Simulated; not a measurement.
# Mn3O8Cd2, r2SCAN: a self-consistent calculation at fixed positions

Program: an electronic-structure code (development build), plane waves with its own PAW datasets. The cell is a slab in vacuum. It was generated, and needn't be a real material.

## Input

Lengths are in Å, energies in eV and positions fractional. Keys for the starting density, mixing and convergence are left out.

```yaml
crystal:
  lattice:
    - [5.013751, 0.0, 0.0]
    - [1.825863, -5.953651, 0.0]
    - [0.0, 0.0, 21.75923418]
  atoms:
    - { symbol: Mn, position: [0.031701, 0.89244, 0.4324219] }
    - { symbol: Mn, position: [0.127992, 0.655931, 0.54705568] }
    - { symbol: O, position: [0.108537, 0.143148, 0.39063875] }
    - { symbol: O, position: [0.057044, 0.407657, 0.58813452] }
    - { symbol: Mn, position: [0.673411, 0.525571, 0.60936125] }
    - { symbol: O, position: [0.669348, 0.043957, 0.44971671] }
    - { symbol: O, position: [0.408936, 0.763872, 0.40758601] }
    - { symbol: O, position: [0.509013, 0.506982, 0.53272567] }
    - { symbol: O, position: [0.757868, 0.784205, 0.57468634] }
    - { symbol: Cd, position: [0.46817, 0.111784, 0.54355142] }
    - { symbol: Cd, position: [0.702033, 0.444542, 0.4391532] }
    - { symbol: O, position: [0.171023, 0.927074, 0.51285223] }
    - { symbol: O, position: [0.003393, 0.617947, 0.46606801] }
kpoints:
  mp_grid: { grid: [4, 3, 1], shift: [0.0, 0.0, 0.0] }
magnetization:
  spin_polarized: false
scf:
  occupations: { method: methfessel_paxton, width: 0.146 }
  lower_state_search: "off"
hamiltonian:
  pseudopotentials: { kind: paw }
  xc: r2scan
efield:
  axis: 3
  dipole_correction: true
basis:
  ecutwfc: 500
```

## Result

- Free energy: -32782.3076 eV per cell, -2521.7160 eV per atom (its zero depends on the PAW datasets)
- Energy extrapolated to zero smearing: -32782.3090 eV per cell
- Valence electrons: 133
- k-points at the start of the run: 7
- Spin: not polarised

Electrons near each atom are the smooth valence density's integral over a sphere (radii in Å: Mn 1.40, O 0.95, Cd 1.40). The spheres may overlap, only waves up to 11 Å⁻¹ are summed, and the values aren't ionic charges.

| Atom | Electrons |
|---|---|
| Mn 1 | 15.44 |
| Mn 2 | 15.53 |
| O 3 | 5.39 |
| O 4 | 5.61 |
| Mn 5 | 14.78 |
| O 6 | 5.54 |
| O 7 | 5.47 |
| O 8 | 5.67 |
| O 9 | 5.63 |
| Cd 10 | 18.54 |
| Cd 11 | 18.57 |
| O 12 | 5.63 |
| O 13 | 5.64 |

Long-wave Fourier components of the smooth valence density, as its integral over the cell times exp(-iG·r), in electrons:

| h k l | d, Å | Re | Im |
|---|---|---|---|
| 0 0 1 | 21.759 | -120 | 2.84 |
| 0 0 2 | 10.880 | 85.6 | -4.22 |
| 0 0 3 | 7.253 | -41.3 | 3.76 |
| 0 1 0 | 5.954 | -12.0 | 12.6 |
| 0 1 1 | 5.743 | 8.42 | -22.5 |
| 0 1 -1 | 5.743 | 10.2 | -0.77 |
| 0 0 4 | 5.440 | 0.41 | -2.36 |
| 0 1 2 | 5.223 | -1.39 | 24.9 |
| 0 1 -2 | 5.223 | -3.44 | -7.02 |
| 1 0 0 | 4.793 | -1.20 | 9.43 |
| 1 0 1 | 4.681 | -0.87 | -14.4 |
| 1 0 -1 | 4.681 | 3.34 | -0.07 |
| 0 1 3 | 4.602 | -5.63 | -17.7 |
| 0 1 -3 | 4.602 | -5.27 | 7.57 |

This state isn't known to be the ground state.
